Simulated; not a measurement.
# K4Ag2Sb2, r2SCAN: a self-consistent calculation at fixed positions

Program: an electronic-structure code (development build), plane waves with its own PAW datasets. The cell is a known structure type with other elements put in, at an estimated volume. It was generated, and needn't be a real material.

## Input

Lengths are in Å, energies in eV and positions fractional. Keys for the starting density, mixing and convergence are left out.

```yaml
crystal:
  lattice:
    - [5.192887, 4.104558, 0.0]
    - [5.192887, -4.104558, 0.0]
    - [0.0, 0.0, -6.239757]
  atoms:
    - { symbol: K, position: [0.6873, 0.9699, 0.753] }
    - { symbol: K, position: [0.3127, 0.0301, 0.253] }
    - { symbol: K, position: [0.9699, 0.6873, 0.247] }
    - { symbol: K, position: [0.0301, 0.3127, 0.747] }
    - { symbol: Ag, position: [0.4982, 0.4982, 0.0] }
    - { symbol: Ag, position: [0.5018, 0.5018, 0.5] }
    - { symbol: Sb, position: [0.2419, 0.7581, 0.75] }
    - { symbol: Sb, position: [0.7581, 0.2419, 0.25] }
kpoints:
  mp_grid: { grid: [3, 3, 3], shift: [0.0, 0.0, 0.0] }
magnetization:
  spin_polarized: false
scf:
  occupations: { method: fermi_dirac, width: 0.0179 }
  lower_state_search: "off"
hamiltonian:
  pseudopotentials: { kind: paw }
  xc: r2scan
basis:
  ecutwfc: 500
```

## Result

- Free energy: -34380.0233 eV per cell, -4297.5029 eV per atom (its zero depends on the PAW datasets)
- Energy extrapolated to zero smearing: -34380.0233 eV per cell
- Valence electrons: 104
- k-points at the start of the run: 8
- Spin: not polarised

Electrons near each atom are the smooth valence density's integral over a sphere (radii in Å: K 1.40, Ag 1.40, Sb 1.40). The spheres may overlap, only waves up to 11 Å⁻¹ are summed, and the values aren't ionic charges.

| Atom | Electrons |
|---|---|
| K 1 | 7.83 |
| K 2 | 7.83 |
| K 3 | 7.83 |
| K 4 | 7.83 |
| Ag 5 | 18.12 |
| Ag 6 | 18.12 |
| Sb 7 | 13.23 |
| Sb 8 | 13.23 |

Long-wave Fourier components of the smooth valence density, as the integral over the cell of the density times exp(-iG·r), in electrons:

| h k l | d, Å | Re | Im |
|---|---|---|---|
| 0 1 0 | 6.440 | -24.0 | 0.00 |
| 1 0 0 | 6.440 | -24.0 | 0.00 |
| 1 1 0 | 5.193 | 42.3 | 0.00 |
| 0 1 1 | 4.481 | -13.7 | -0.08 |
| 0 1 -1 | 4.481 | 13.7 | -0.08 |
| 1 0 1 | 4.481 | 13.7 | -0.08 |
| 1 0 -1 | 4.481 | -13.7 | -0.08 |
| 1 -1 0 | 4.105 | 2.72 | 0.00 |
| 1 1 1 | 3.991 | 0.00 | 1.06 |
| 1 1 -1 | 3.991 | 0.00 | 1.06 |
| 1 -1 1 | 3.429 | -19.9 | 0.00 |
| 1 -1 -1 | 3.429 | 19.9 | 0.00 |
| 0 2 0 | 3.220 | 10.3 | 0.00 |
| 2 0 0 | 3.220 | 10.3 | 0.00 |

This state isn't known to be the ground state.
